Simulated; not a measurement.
# Cl2O4H4Nd2, PBE: a self-consistent calculation at fixed positions

Program: an electronic-structure code (development build), plane waves with its own PAW datasets. The cell is strained, with displaced atoms. It was generated, and needn't be a real material.

## Input

Lengths are in Å, energies in eV and positions fractional. Keys for the starting density, mixing and convergence are left out.

```yaml
crystal:
  lattice:
    - [5.929276, 0.017975, -0.40721]
    - [0.011214, 3.849174, 0.027773]
    - [-2.973251, 0.037162, 6.849756]
  atoms:
    - { symbol: Cl, position: [0.258474, 0.78046, 0.450354] }
    - { symbol: Cl, position: [0.762716, 0.256644, 0.55029] }
    - { symbol: O, position: [0.557464, 0.761371, 0.167955] }
    - { symbol: O, position: [0.423105, 0.249658, 0.837678] }
    - { symbol: H, position: [0.701904, 0.739919, 0.295903] }
    - { symbol: H, position: [0.300578, 0.247686, 0.708786] }
    - { symbol: Nd, position: [0.296721, 0.247185, 0.133942] }
    - { symbol: Nd, position: [0.6825, 0.750153, 0.870145] }
    - { symbol: O, position: [0.100775, 0.746048, 0.918934] }
    - { symbol: O, position: [0.892153, 0.254918, 0.082686] }
    - { symbol: H, position: [0.132186, 0.752691, 0.755563] }
    - { symbol: H, position: [0.875425, 0.247085, 0.220648] }
kpoints:
  mp_grid: { grid: [4, 5, 3], shift: [0.5, 0.0, 0.0] }
magnetization:
  spin_polarized: false
scf:
  occupations: { method: fermi_dirac }
  lower_state_search: "off"
hamiltonian:
  pseudopotentials: { kind: paw }
  xc: pbe
basis:
  ecutwfc: 420
```

## Result

- Free energy: -19162.6512 eV per cell, -1596.8876 eV per atom (its zero depends on the PAW datasets)
- Energy extrapolated to zero smearing: -19162.0345 eV per cell
- Valence electrons: 70
- k-points at the start of the run: 30
- Spin: not polarised

Electrons near each atom are the smooth valence density's integral over a sphere (radii in Å: Cl 1.28, O 0.95, H 0.66, Nd 1.40). The spheres may overlap, only waves up to 11 Å⁻¹ are summed, and the values aren't ionic charges.

| Atom | Electrons |
|---|---|
| Cl 1 | 6.22 |
| Cl 2 | 6.21 |
| O 3 | 5.88 |
| O 4 | 5.93 |
| H 5 | 1.11 |
| H 6 | 1.25 |
| Nd 7 | 11.51 |
| Nd 8 | 11.49 |
| O 9 | 5.65 |
| O 10 | 5.80 |
| H 11 | 0.51 |
| H 12 | 0.79 |

Long-wave Fourier components of the smooth valence density, as the integral over the cell of the density times exp(-iG·r), in electrons:

| h k l | d, Å | Re | Im |
|---|---|---|---|
| 0 0 1 | 6.629 | 19.4 | -0.29 |
| 1 0 -1 | 5.559 | 6.05 | -0.04 |
| 1 0 0 | 5.277 | -7.97 | -0.92 |
| 0 1 0 | 3.849 | 0.94 | -0.11 |
| 1 0 -2 | 3.668 | 9.98 | 2.02 |
| 1 0 1 | 3.430 | -6.26 | -0.43 |
| 0 1 1 | 3.350 | -5.35 | -0.66 |
| 0 0 2 | 3.315 | 3.63 | 0.00 |
| 0 1 -1 | 3.308 | 4.19 | 0.59 |
| 1 -1 -1 | 3.164 | 4.14 | 0.45 |
| 1 1 -1 | 3.164 | -4.27 | 0.60 |
| 1 1 0 | 3.127 | -4.55 | -2.38 |
| 1 -1 0 | 3.093 | 3.32 | 0.54 |
| 2 0 -1 | 2.964 | 0.27 | -1.46 |

This state isn't known to be the ground state. Spin polarisation was switched off, and a magnetic state may lie much lower.
